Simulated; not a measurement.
# Be15B4, PBE: a self-consistent calculation at fixed positions

Program: an electronic-structure code (development build), plane waves with its own PAW datasets. The cell is a crystal's, with a point defect. It was generated, and needn't be a real material.

## Input

Lengths are in Å, energies in eV and positions fractional. Keys for the starting density, mixing and convergence are left out.

```yaml
crystal:
  lattice:
    - [6.632238, -0.164471, 0.102119]
    - [-0.082236, 3.375073, 0.009993]
    - [0.106848, 0.020911, 7.103706]
  atoms:
    - { symbol: Be, position: [0.005843, 0.984524, 0.008383] }
    - { symbol: Be, position: [0.49834, 0.965054, 0.000385] }
    - { symbol: Be, position: [0.255409, 0.513439, 0.010888] }
    - { symbol: Be, position: [0.746472, 0.512397, 0.002716] }
    - { symbol: Be, position: [0.510327, 0.482828, 0.490549] }
    - { symbol: Be, position: [0.243526, 0.981478, 0.525876] }
    - { symbol: Be, position: [0.745247, 0.982554, 0.513764] }
    - { symbol: B, position: [0.004712, 0.518381, 0.16117] }
    - { symbol: B, position: [0.498997, 0.508163, 0.172243] }
    - { symbol: B, position: [0.240409, 0.978244, 0.840189] }
    - { symbol: B, position: [0.749318, 0.972583, 0.832821] }
    - { symbol: Be, position: [0.004052, 0.980801, 0.320483] }
    - { symbol: Be, position: [0.487498, 0.982773, 0.287] }
    - { symbol: Be, position: [0.242656, 0.503937, 0.297658] }
    - { symbol: Be, position: [0.752818, 0.50088, 0.312171] }
    - { symbol: Be, position: [0.258989, 0.493799, 0.699] }
    - { symbol: Be, position: [0.755461, 0.511085, 0.690506] }
    - { symbol: Be, position: [0.005475, 0.98334, 0.682068] }
    - { symbol: Be, position: [0.499153, 0.995711, 0.696236] }
kpoints:
  mp_grid: { grid: [3, 5, 3], shift: [0.5, 0.0, 0.5] }
magnetization:
  spin_polarized: false
scf:
  occupations: { method: methfessel_paxton, width: 0.0127 }
  lower_state_search: "off"
hamiltonian:
  pseudopotentials: { kind: paw }
  xc: pbe
basis:
  ecutwfc: 420
```

## Result

- Free energy: -2013.5299 eV per cell, -105.9753 eV per atom (its zero depends on the PAW datasets)
- Energy extrapolated to zero smearing: -2013.5299 eV per cell
- Valence electrons: 42
- k-points at the start of the run: 23
- Spin: not polarised

Electrons near each atom are the smooth valence density's integral over a sphere (radii in Å: Be 1.31, B 1.15). The spheres may overlap, only waves up to 11 Å⁻¹ are summed, and the values aren't ionic charges.

| Atom | Electrons |
|---|---|
| Be 1 | 2.43 |
| Be 2 | 2.45 |
| Be 3 | 2.52 |
| Be 4 | 2.37 |
| Be 5 | 2.43 |
| Be 6 | 2.42 |
| Be 7 | 2.44 |
| B 8 | 3.16 |
| B 9 | 3.24 |
| B 10 | 3.12 |
| B 11 | 3.09 |
| Be 12 | 2.25 |
| Be 13 | 2.56 |
| Be 14 | 2.50 |
| Be 15 | 2.41 |
| Be 16 | 2.46 |
| Be 17 | 2.44 |
| Be 18 | 2.41 |
| Be 19 | 2.57 |

Long-wave Fourier components of the smooth valence density, as its integral over the cell times exp(-iG·r), in electrons:

| h k l | d, Å | Re | Im |
|---|---|---|---|
| 0 0 1 | 7.101 | 2.53 | -0.06 |
| 1 0 0 | 6.624 | -1.36 | -0.29 |
| 1 0 1 | 4.920 | 0.86 | -0.33 |
| 1 0 -1 | 4.771 | 1.20 | -0.49 |
| 0 0 2 | 3.550 | -2.72 | -0.72 |
| 0 1 0 | 3.372 | 0.67 | 1.77 |
| 2 0 0 | 3.312 | -0.71 | -0.47 |
| 1 0 2 | 3.170 | -0.52 | 0.24 |
| 1 0 -2 | 3.090 | -0.01 | 0.08 |
| 1 -1 0 | 3.067 | 0.84 | -0.27 |
| 0 1 1 | 3.054 | -0.83 | 6.02 |
| 0 1 -1 | 3.038 | -0.57 | -4.91 |
| 2 0 1 | 3.037 | 0.68 | -5.38 |
| 2 0 -1 | 2.967 | 0.47 | 5.18 |

This state isn't known to be the ground state.
